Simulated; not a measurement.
# Cu4Si2Mg2S8, r2SCAN: a self-consistent calculation at fixed positions

Program: an electronic-structure code (development build), plane waves with its own PAW datasets. The cell matches entry 1562593 of the Crystallography Open Database, at 0.974 times its volume per atom.

## Input

Lengths are in Å, energies in eV and positions fractional. Keys for the starting density, mixing and convergence are left out.

```yaml
crystal:
  lattice:
    - [7.496713, 0.0, 0.0]
    - [0.0, 6.391485, 0.0]
    - [0.0, 0.0, 6.124843]
  atoms:
    - { symbol: Cu, position: [0.25258, 0.17753, 0.4935] }
    - { symbol: Cu, position: [0.24742, 0.82247, 0.9935] }
    - { symbol: Cu, position: [0.74742, 0.17753, 0.4935] }
    - { symbol: Cu, position: [0.75258, 0.82247, 0.9935] }
    - { symbol: Si, position: [0.0, 0.3227, 0.0001] }
    - { symbol: Si, position: [0.5, 0.6773, 0.5001] }
    - { symbol: Mg, position: [0.0, 0.6544, 0.5008] }
    - { symbol: Mg, position: [0.5, 0.3456, 0.0008] }
    - { symbol: S, position: [0.2286, 0.1643, 0.121] }
    - { symbol: S, position: [0.2714, 0.8357, 0.621] }
    - { symbol: S, position: [0.7714, 0.1643, 0.121] }
    - { symbol: S, position: [0.7286, 0.8357, 0.621] }
    - { symbol: S, position: [0.0, 0.3083, 0.6574] }
    - { symbol: S, position: [0.5, 0.6917, 0.1574] }
    - { symbol: S, position: [0.0, 0.6368, 0.1078] }
    - { symbol: S, position: [0.5, 0.3632, 0.6078] }
kpoints:
  mp_grid: { grid: [3, 3, 3], shift: [0.5, 0.5, 0.5] }
magnetization:
  spin_polarized: false
scf:
  occupations: { method: fermi_dirac }
  lower_state_search: "off"
hamiltonian:
  pseudopotentials: { kind: paw }
  xc: r2scan
basis:
  ecutwfc: 500
```

## Result

- Free energy: -38915.8967 eV per cell, -2432.2435 eV per atom (its zero depends on the PAW datasets)
- Energy extrapolated to zero smearing: -38915.8967 eV per cell
- Valence electrons: 152
- k-points at the start of the run: 8
- Spin: not polarised

Electrons near each atom are the smooth valence density's integral over a sphere (radii in Å: Cu 1.40, Si 1.40, Mg 1.40, S 1.32). The spheres may overlap, only waves up to 11 Å⁻¹ are summed, and the values aren't ionic charges.

| Atom | Electrons |
|---|---|
| Cu 1 | 18.76 |
| Cu 2 | 18.76 |
| Cu 3 | 18.76 |
| Cu 4 | 18.76 |
| Si 5 | 4.21 |
| Si 6 | 4.21 |
| Mg 7 | 9.14 |
| Mg 8 | 9.14 |
| S 9 | 5.60 |
| S 10 | 5.60 |
| S 11 | 5.60 |
| S 12 | 5.60 |
| S 13 | 5.64 |
| S 14 | 5.64 |
| S 15 | 5.62 |
| S 16 | 5.62 |

Long-wave Fourier components of the smooth valence density, as its integral over the cell times exp(-iG·r), in electrons:

| h k l | d, Å | Re | Im |
|---|---|---|---|
| 0 1 0 | 6.391 | 18.7 | 0.00 |
| 1 1 0 | 4.864 | 0.00 | 7.01 |
| 1 -1 0 | 4.864 | 0.00 | -7.01 |
| 1 0 1 | 4.743 | -7.31 | 0.33 |
| 1 0 -1 | 4.743 | -7.31 | -0.33 |
| 0 1 1 | 4.422 | -1.86 | 41.3 |
| 0 1 -1 | 4.422 | 1.86 | 41.3 |
| 1 1 1 | 3.809 | 6.24 | 0.04 |
| 1 1 -1 | 3.809 | 6.24 | -0.04 |
| 1 -1 1 | 3.809 | 6.24 | 0.04 |
| 1 -1 -1 | 3.809 | 6.24 | -0.04 |
| 2 0 0 | 3.748 | -44.5 | 0.00 |
| 2 1 0 | 3.233 | -47.7 | 0.00 |
| 2 -1 0 | 3.233 | -47.7 | 0.00 |

This state isn't known to be the ground state.
